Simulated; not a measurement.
# WCl3, r2SCAN: a self-consistent calculation at fixed positions

Program: an electronic-structure code (development build), plane waves with its own PAW datasets. The system is an isolated atom, molecule or cluster in a periodic box.

## Input

Lengths are in Å, energies in eV and positions fractional. Keys for the starting density, mixing and convergence are left out.

```yaml
crystal:
  lattice:
    - [16.503553, 0.0, 0.0]
    - [0.0, 16.503553, 0.0]
    - [0.0, 0.0, 16.503553]
  atoms:
    - { symbol: W, position: [0.5, 0.5, 0.5], spin: 1 }
    - { symbol: Cl, position: [0.651129277, 0.5, 0.562086448] }
    - { symbol: Cl, position: [0.424435361, 0.630881793, 0.562086448] }
    - { symbol: Cl, position: [0.424435361, 0.369118207, 0.562086448] }
kpoints:
  mp_grid: { grid: [1, 1, 1], shift: [0.0, 0.0, 0.0] }
magnetization:
  spin_polarized: true
scf:
  occupations: { method: gaussian, width: 0.0116 }
hamiltonian:
  pseudopotentials: { kind: paw }
  xc: r2scan
basis:
  ecutwfc: 500
```

## Result

- Free energy: -13645.5097 eV per cell, -3411.3774 eV per atom (its zero depends on the PAW datasets)
- Energy extrapolated to zero smearing: -13645.5097 eV per cell
- Valence electrons: 35
- k-points at the start of the run: 1
- Spin: collinear
- Total spin moment of the cell: about 3.0 μB

Electrons near each atom are the smooth valence density's integral over a sphere (radii in Å: W 1.40, Cl 1.28). The spheres may overlap, only waves up to 11 Å⁻¹ are summed, and the values aren't ionic charges. The spin moments are the program's own, from other spheres that don't overlap.

| Atom | Electrons | Spin moment, μB |
|---|---|---|
| W 1 | 11.64 | 2.25 |
| Cl 2 | 6.06 | -0.05 |
| Cl 3 | 6.06 | -0.05 |
| Cl 4 | 6.06 | -0.05 |

Long-wave Fourier components of the smooth valence density, as its integral over the cell times exp(-iG·r), in electrons:

| h k l | d, Å | Re | Im |
|---|---|---|---|
| 0 0 1 | 16.504 | -32.6 | 8.05 |
| 0 1 0 | 16.504 | -29.7 | 0.00 |
| 1 0 0 | 16.504 | -29.7 | -0.70 |
| 0 1 1 | 11.670 | 27.7 | -6.21 |
| 0 1 -1 | 11.670 | 27.7 | 6.21 |
| 1 0 1 | 11.670 | 28.0 | -5.58 |
| 1 0 -1 | 11.670 | 27.5 | 6.85 |
| 1 1 0 | 11.670 | 25.1 | -1.29 |
| 1 -1 0 | 11.670 | 25.1 | -1.29 |
| 1 1 1 | 9.528 | -23.1 | 5.80 |
| 1 1 -1 | 9.528 | -24.0 | -3.46 |
| 1 -1 1 | 9.528 | -23.1 | 5.80 |
| 1 -1 -1 | 9.528 | -24.0 | -3.46 |
| 0 0 2 | 8.252 | 26.1 | -13.8 |

This state isn't known to be the ground state.
